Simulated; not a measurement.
# CrF6Mg, r2SCAN: a self-consistent calculation at fixed positions

Program: an electronic-structure code (development build), plane waves with its own PAW datasets. The cell is strained, with displaced atoms. It was generated, and needn't be a real material.

## Input

Lengths are in Å, energies in eV and positions fractional. Keys for the starting density, mixing and convergence are left out.

```yaml
crystal:
  lattice:
    - [4.885825, -0.004677, 0.013356]
    - [-2.446963, 4.239421, -0.018832]
    - [0.014194, -2.836796, 4.273731]
  atoms:
    - { symbol: Cr, position: [0.025963, 0.011738, 0.013965] }
    - { symbol: F, position: [0.253551, 0.899951, 0.760454] }
    - { symbol: F, position: [0.866777, 0.10489, 0.762543] }
    - { symbol: F, position: [0.655723, 0.519837, 0.759521] }
    - { symbol: F, position: [0.760311, 0.100099, 0.252281] }
    - { symbol: F, position: [0.157606, 0.910027, 0.257618] }
    - { symbol: F, position: [0.346885, 0.498675, 0.246624] }
    - { symbol: Mg, position: [0.511701, 0.009468, 0.508517] }
kpoints:
  mp_grid: { grid: [5, 5, 4], shift: [0.0, 0.0, 0.0] }
magnetization:
  spin_polarized: true
scf:
  occupations: { method: fermi_dirac }
hamiltonian:
  pseudopotentials: { kind: paw }
  xc: r2scan
basis:
  ecutwfc: 500
```

## Result

- Free energy: -10175.0751 eV per cell, -1271.8844 eV per atom (its zero depends on the PAW datasets)
- Energy extrapolated to zero smearing: -10175.0643 eV per cell
- Valence electrons: 66
- k-points at the start of the run: 51
- Spin: collinear
- Total spin moment of the cell: about 2.0 μB

Electrons near each atom are the smooth valence density's integral over a sphere (radii in Å: Cr 1.40, F 0.96, Mg 1.40). The spheres may overlap, only waves up to 11 Å⁻¹ are summed, and the values aren't ionic charges. The spin moments are the program's own, from other spheres that don't overlap.

| Atom | Electrons | Spin moment, μB |
|---|---|---|
| Cr 1 | 15.50 | 1.57 |
| F 2 | 6.81 | 0.02 |
| F 3 | 6.79 | 0.01 |
| F 4 | 6.79 | 0.00 |
| F 5 | 6.80 | 0.01 |
| F 6 | 6.82 | 0.02 |
| F 7 | 6.82 | 0.02 |
| Mg 8 | 10.97 | 0.00 |

Long-wave Fourier components of the smooth valence density, as its integral over the cell times exp(-iG·r), in electrons:

| h k l | d, Å | Re | Im |
|---|---|---|---|
| 0 0 1 | 4.266 | 3.80 | -0.53 |
| 0 1 -1 | 4.029 | 3.55 | 0.40 |
| 1 0 0 | 4.018 | 3.35 | -1.59 |
| 1 -1 0 | 4.013 | 3.75 | -0.13 |
| 1 -1 1 | 3.545 | 24.6 | -1.63 |
| 1 0 -1 | 3.525 | 24.5 | -0.88 |
| 0 1 0 | 3.523 | 24.8 | -0.97 |
| 0 1 -2 | 2.560 | 8.64 | -0.33 |
| 1 0 1 | 2.554 | 8.21 | -2.39 |
| 1 -1 -1 | 2.544 | 8.80 | 0.07 |
| 1 -2 1 | 2.447 | 1.60 | -1.38 |
| 1 1 -1 | 2.443 | 1.60 | -1.47 |
| 2 -1 0 | 2.443 | 1.59 | -0.93 |
| 1 -1 2 | 2.198 | 0.70 | -1.78 |

This state isn't known to be the ground state.
